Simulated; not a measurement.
# Cd4In2Ge4, a composed functional: a self-consistent calculation at fixed positions

Program: an electronic-structure code (development build), plane waves with its own PAW datasets. The cell is a known structure type with other elements put in, at an estimated volume. It was generated, and needn't be a real material.

## Input

Lengths are in Å, energies in eV and positions fractional. Keys for the starting density, mixing and convergence are left out.

```yaml
crystal:
  lattice:
    - [7.168367, 0.0, 0.0]
    - [0.0, 7.168367, 0.0]
    - [0.0, 0.0, 4.109764]
  atoms:
    - { symbol: Cd, position: [0.17773, 0.67773, 0.5] }
    - { symbol: Cd, position: [0.32227, 0.17773, 0.5] }
    - { symbol: Cd, position: [0.82227, 0.32227, 0.5] }
    - { symbol: Cd, position: [0.67773, 0.82227, 0.5] }
    - { symbol: In, position: [0.0, 0.0, 0.0] }
    - { symbol: In, position: [0.5, 0.5, 0.0] }
    - { symbol: Ge, position: [0.37749, 0.87749, 0.0] }
    - { symbol: Ge, position: [0.12251, 0.37749, 0.0] }
    - { symbol: Ge, position: [0.62251, 0.12251, 0.0] }
    - { symbol: Ge, position: [0.87749, 0.62251, 0.0] }
kpoints:
  mp_grid: { grid: [3, 3, 5], shift: [0.5, 0.5, 0.5] }
magnetization:
  spin_polarized: false
scf:
  occupations: { method: fermi_dirac }
  lower_state_search: "off"
hamiltonian:
  pseudopotentials: { kind: paw }
  xc: { exchange: { rpbe: 0.14, slater: 0.86 }, correlation: pbesol }
basis:
  ecutwfc: 420
```

## Result

- Free energy: -60090.7569 eV per cell, -6009.0757 eV per atom (its zero depends on the PAW datasets)
- Energy extrapolated to zero smearing: -60090.6830 eV per cell
- Valence electrons: 162
- k-points at the start of the run: 9
- Spin: not polarised

Electrons near each atom are the smooth valence density's integral over a sphere (radii in Å: Cd 1.40, In 1.40, Ge 1.40). The spheres may overlap, only waves up to 11 Å⁻¹ are summed, and the values aren't ionic charges.

| Atom | Electrons |
|---|---|
| Cd 1 | 18.71 |
| Cd 2 | 18.71 |
| Cd 3 | 18.71 |
| Cd 4 | 18.71 |
| In 5 | 11.41 |
| In 6 | 11.41 |
| Ge 7 | 12.87 |
| Ge 8 | 12.87 |
| Ge 9 | 12.87 |
| Ge 10 | 12.87 |

Long-wave Fourier components of the smooth valence density, as its integral over the cell times exp(-iG·r), in electrons:

| h k l | d, Å | Re | Im |
|---|---|---|---|
| 1 1 0 | 5.069 | -17.1 | 0.00 |
| 1 -1 0 | 5.069 | -17.1 | 0.00 |
| 0 0 1 | 4.110 | 0.06 | 0.00 |
| 0 2 0 | 3.584 | -18.1 | 0.00 |
| 2 0 0 | 3.584 | -18.1 | 0.00 |
| 1 2 0 | 3.206 | -11.9 | 0.00 |
| 1 -2 0 | 3.206 | 11.9 | 0.00 |
| 2 1 0 | 3.206 | 11.9 | 0.00 |
| 2 -1 0 | 3.206 | -11.9 | 0.00 |
| 1 1 1 | 3.192 | 6.04 | 0.00 |
| 1 1 -1 | 3.192 | 6.04 | 0.00 |
| 1 -1 1 | 3.192 | 6.04 | 0.00 |
| 1 -1 -1 | 3.192 | 6.04 | 0.00 |
| 0 2 1 | 2.701 | 45.3 | 0.00 |

This state isn't known to be the ground state.
